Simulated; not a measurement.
# Pd3Tl3Nd3, r2SCAN: a self-consistent calculation at fixed positions

Program: an electronic-structure code (development build), plane waves with its own PAW datasets. The cell is disordered. It was generated, and needn't be a real material.

## Input

Lengths are in Å, energies in eV and positions fractional. Keys for the starting density, mixing and convergence are left out.

```yaml
crystal:
  lattice:
    - [6.697196, -0.677407, 0.936667]
    - [0.474717, 5.642824, 0.085886]
    - [-0.477536, 0.360542, 6.003354]
  atoms:
    - { symbol: Pd, position: [0.822066, 0.548837, 0.222316] }
    - { symbol: Tl, position: [0.497807, 0.371908, 0.446237] }
    - { symbol: Tl, position: [0.636522, 0.937588, 0.361171] }
    - { symbol: Tl, position: [0.142308, 0.374299, 0.013548] }
    - { symbol: Nd, position: [0.828609, 0.652592, 0.72507] }
    - { symbol: Nd, position: [0.078956, 0.168481, 0.566434] }
    - { symbol: Nd, position: [0.611662, 0.145507, 0.890269] }
    - { symbol: Pd, position: [0.402421, 0.714369, 0.083344] }
    - { symbol: Pd, position: [0.211202, 0.681749, 0.470091] }
kpoints:
  mp_grid: { grid: [3, 3, 3], shift: [0.0, 0.0, 0.0] }
magnetization:
  spin_polarized: false
scf:
  occupations: { method: fermi_dirac }
  lower_state_search: standard
hamiltonian:
  pseudopotentials: { kind: paw }
  xc: r2scan
basis:
  ecutwfc: 500
```

## Result

- Free energy: -77360.8190 eV per cell, -8595.6466 eV per atom (its zero depends on the PAW datasets)
- Energy extrapolated to zero smearing: -77360.2827 eV per cell
- Valence electrons: 135
- k-points at the start of the run: 14
- Spin: not polarised

Electrons near each atom are the smooth valence density's integral over a sphere (radii in Å: Pd 1.40, Tl 1.40, Nd 1.40). The spheres may overlap, only waves up to 11 Å⁻¹ are summed, and the values aren't ionic charges.

| Atom | Electrons |
|---|---|
| Pd 1 | 17.33 |
| Tl 2 | 11.57 |
| Tl 3 | 11.54 |
| Tl 4 | 11.43 |
| Nd 5 | 11.65 |
| Nd 6 | 11.56 |
| Nd 7 | 11.59 |
| Pd 8 | 17.29 |
| Pd 9 | 17.31 |

Long-wave Fourier components of the smooth valence density, as its integral over the cell times exp(-iG·r), in electrons:

| h k l | d, Å | Re | Im |
|---|---|---|---|
| 1 0 0 | 6.785 | -6.97 | 1.26 |
| 0 0 1 | 6.010 | -8.85 | -17.0 |
| 0 1 0 | 5.649 | -24.5 | 14.3 |
| 1 0 1 | 4.625 | -7.33 | 14.5 |
| 1 0 -1 | 4.383 | -8.36 | -5.05 |
| 1 -1 0 | 4.381 | -14.4 | 8.04 |
| 1 1 0 | 4.303 | -7.75 | -0.25 |
| 0 1 1 | 4.266 | 10.1 | 10.5 |
| 0 1 -1 | 3.982 | -17.7 | -14.0 |
| 1 1 1 | 3.652 | -19.0 | -12.2 |
| 1 -1 -1 | 3.572 | -11.9 | 2.41 |
| 1 -1 1 | 3.510 | -2.72 | 18.4 |
| 2 0 0 | 3.393 | -8.69 | -6.45 |
| 1 1 -1 | 3.363 | -1.89 | -10.4 |

This state isn't known to be the ground state.
